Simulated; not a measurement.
# Al8Lu4Ge7O, a composed functional: a self-consistent calculation at fixed positions

Program: an electronic-structure code (development build), plane waves with its own PAW datasets. The cell is a crystal's, with a point defect. It was generated, and needn't be a real material.

## Input

Lengths are in Å, energies in eV and positions fractional. Keys for the starting density, mixing and convergence are left out.

```yaml
crystal:
  lattice:
    - [4.046448, 0.033325, -6.523361]
    - [-4.034432, 7.025453, -0.028742]
    - [4.08273, 0.001498, 6.546177]
  atoms:
    - { symbol: Al, position: [0.344129, 0.319244, 0.980058] }
    - { symbol: Al, position: [0.354683, 0.850514, 0.007705] }
    - { symbol: Al, position: [0.85259, 0.333328, 0.498766] }
    - { symbol: Al, position: [0.889177, 0.873546, 0.526917] }
    - { symbol: Al, position: [0.130098, 0.152324, 0.512031] }
    - { symbol: Al, position: [0.207869, 0.672569, 0.504393] }
    - { symbol: Al, position: [0.631616, 0.152256, 0.022846] }
    - { symbol: Al, position: [0.621466, 0.641476, 0.989834] }
    - { symbol: Lu, position: [0.024345, 0.020669, 0.986498] }
    - { symbol: Lu, position: [0.005945, 0.504603, 8.0e-05] }
    - { symbol: Lu, position: [0.491908, 0.998268, 0.508806] }
    - { symbol: Lu, position: [0.542807, 0.529045, 0.550249] }
    - { symbol: Ge, position: [0.052503, 0.345336, 0.307859] }
    - { symbol: Ge, position: [0.00439, 0.794116, 0.242095] }
    - { symbol: O, position: [0.524602, 0.326196, 0.781346] }
    - { symbol: Ge, position: [0.506895, 0.810172, 0.752771] }
    - { symbol: Ge, position: [0.471519, 0.186214, 0.223096] }
    - { symbol: Ge, position: [0.438908, 0.654003, 0.21683] }
    - { symbol: Ge, position: [0.951571, 0.166731, 0.703687] }
    - { symbol: Ge, position: [0.998826, 0.706234, 0.727239] }
kpoints:
  mp_grid: { grid: [3, 3, 3], shift: [0.5, 0.5, 0.5] }
magnetization:
  spin_polarized: false
scf:
  occupations: { method: fermi_dirac, width: 0.0124 }
  lower_state_search: "off"
hamiltonian:
  pseudopotentials: { kind: paw }
  xc: { exchange: slater, correlation: lda }
basis:
  ecutwfc: 420
```

## Result

- Free energy: -92141.6455 eV per cell, -4607.0823 eV per atom (its zero depends on the PAW datasets)
- Energy extrapolated to zero smearing: -92141.6429 eV per cell
- Valence electrons: 228
- k-points at the start of the run: 14
- Spin: not polarised

Electrons near each atom are the smooth valence density's integral over a sphere (radii in Å: Al 1.40, Lu 1.40, Ge 1.40, O 0.95). The spheres may overlap, only waves up to 11 Å⁻¹ are summed, and the values aren't ionic charges.

| Atom | Electrons |
|---|---|
| Al 1 | 2.23 |
| Al 2 | 2.36 |
| Al 3 | 2.29 |
| Al 4 | 2.40 |
| Al 5 | 2.17 |
| Al 6 | 2.81 |
| Al 7 | 2.12 |
| Al 8 | 2.11 |
| Lu 9 | 23.04 |
| Lu 10 | 22.99 |
| Lu 11 | 22.91 |
| Lu 12 | 23.00 |
| Ge 13 | 13.31 |
| Ge 14 | 13.26 |
| O 15 | 5.43 |
| Ge 16 | 13.66 |
| Ge 17 | 13.48 |
| Ge 18 | 13.22 |
| Ge 19 | 13.62 |
| Ge 20 | 13.39 |

Long-wave Fourier components of the smooth valence density, as its integral over the cell times exp(-iG·r), in electrons:

| h k l | d, Å | Re | Im |
|---|---|---|---|
| 0 1 0 | 7.043 | 0.20 | 10.4 |
| 1 0 -1 | 6.535 | 80.8 | -9.89 |
| 0 0 1 | 6.223 | -2.20 | 4.11 |
| 1 0 0 | 6.210 | 7.12 | -6.55 |
| 0 1 -1 | 6.199 | 6.94 | -7.69 |
| 1 -1 0 | 6.162 | -3.31 | 4.10 |
| 1 1 -1 | 4.802 | -11.1 | -1.25 |
| 1 -1 -1 | 4.779 | 8.59 | -10.6 |
| 1 -1 1 | 4.064 | -3.69 | -0.05 |
| 1 1 0 | 3.897 | -0.46 | -10.2 |
| 0 1 1 | 3.894 | -8.78 | 4.49 |
| 0 2 -1 | 3.877 | -0.63 | -9.90 |
| 1 -2 0 | 3.861 | -5.60 | -4.47 |
| 1 1 -2 | 3.713 | -6.46 | -3.02 |

This state isn't known to be the ground state.
